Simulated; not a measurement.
# BiCs2NaF6, a composed functional: a self-consistent calculation at fixed positions

Program: an electronic-structure code (development build), plane waves with its own PAW datasets. The cell is a known structure type with other elements put in, then strained and with its atoms displaced. It was generated, and needn't be a real material.

## Input

Lengths are in Å, energies in eV and positions fractional. Keys for the starting density, mixing and convergence are left out.

```yaml
crystal:
  lattice:
    - [0.005273, 4.582416, 4.578861]
    - [4.526741, 0.054583, 4.529551]
    - [4.562151, 4.568515, 0.019174]
  atoms:
    - { symbol: Bi, position: [0.994356, 0.990456, 0.021093] }
    - { symbol: Cs, position: [0.213815, 0.305721, 0.245744] }
    - { symbol: Cs, position: [0.746992, 0.727628, 0.785952] }
    - { symbol: Na, position: [0.47442, 0.501536, 0.516851] }
    - { symbol: F, position: [0.797433, 0.228329, 0.231831] }
    - { symbol: F, position: [0.192982, 0.790925, 0.228044] }
    - { symbol: F, position: [0.263879, 0.778697, 0.7284] }
    - { symbol: F, position: [0.753392, 0.276197, 0.793014] }
    - { symbol: F, position: [0.215412, 0.234771, 0.801441] }
    - { symbol: F, position: [0.74197, 0.747033, 0.258273] }
kpoints:
  mp_grid: { grid: [4, 4, 4], shift: [0.0, 0.5, 0.5] }
magnetization:
  spin_polarized: false
scf:
  occupations: { method: fermi_dirac, width: 0.0179 }
  lower_state_search: "off"
hamiltonian:
  pseudopotentials: { kind: paw }
  xc: { exchange: r2scan, correlation: pbe }
basis:
  ecutwfc: 500
```

## Result

- Free energy: -30136.4275 eV per cell, -3013.6427 eV per atom (its zero depends on the PAW datasets)
- Energy extrapolated to zero smearing: -30136.4275 eV per cell
- Valence electrons: 84
- k-points at the start of the run: 32
- Spin: not polarised

Electrons near each atom are the smooth valence density's integral over a sphere (radii in Å: Bi 1.40, Cs 1.40, Na 1.40, F 0.96). The spheres may overlap, only waves up to 11 Å⁻¹ are summed, and the values aren't ionic charges.

| Atom | Electrons |
|---|---|
| Bi 1 | 13.28 |
| Cs 2 | 6.71 |
| Cs 3 | 6.71 |
| Na 4 | 8.27 |
| F 5 | 6.80 |
| F 6 | 6.90 |
| F 7 | 6.75 |
| F 8 | 6.78 |
| F 9 | 6.78 |
| F 10 | 6.76 |

Long-wave Fourier components of the smooth valence density, as its integral over the cell times exp(-iG·r), in electrons:

| h k l | d, Å | Re | Im |
|---|---|---|---|
| 1 1 1 | 5.278 | 8.76 | -1.03 |
| 1 0 0 | 5.270 | 9.95 | -0.30 |
| 0 0 1 | 5.249 | 9.44 | -1.21 |
| 0 1 0 | 5.194 | 3.93 | 0.98 |
| 1 0 1 | 4.548 | 21.8 | -3.58 |
| 1 1 0 | 4.544 | 20.3 | -3.76 |
| 0 1 1 | 4.542 | 20.1 | -5.95 |
| 2 1 1 | 3.239 | 11.8 | -3.65 |
| 1 1 2 | 3.228 | 11.9 | -3.76 |
| 1 0 -1 | 3.223 | 11.2 | 7.44 |
| 1 2 1 | 3.201 | 9.31 | -3.62 |
| 1 -1 0 | 3.199 | 11.4 | 1.02 |
| 0 1 -1 | 3.190 | 10.5 | -0.61 |
| 2 1 2 | 2.758 | -6.86 | -1.35 |

This state isn't known to be the ground state.
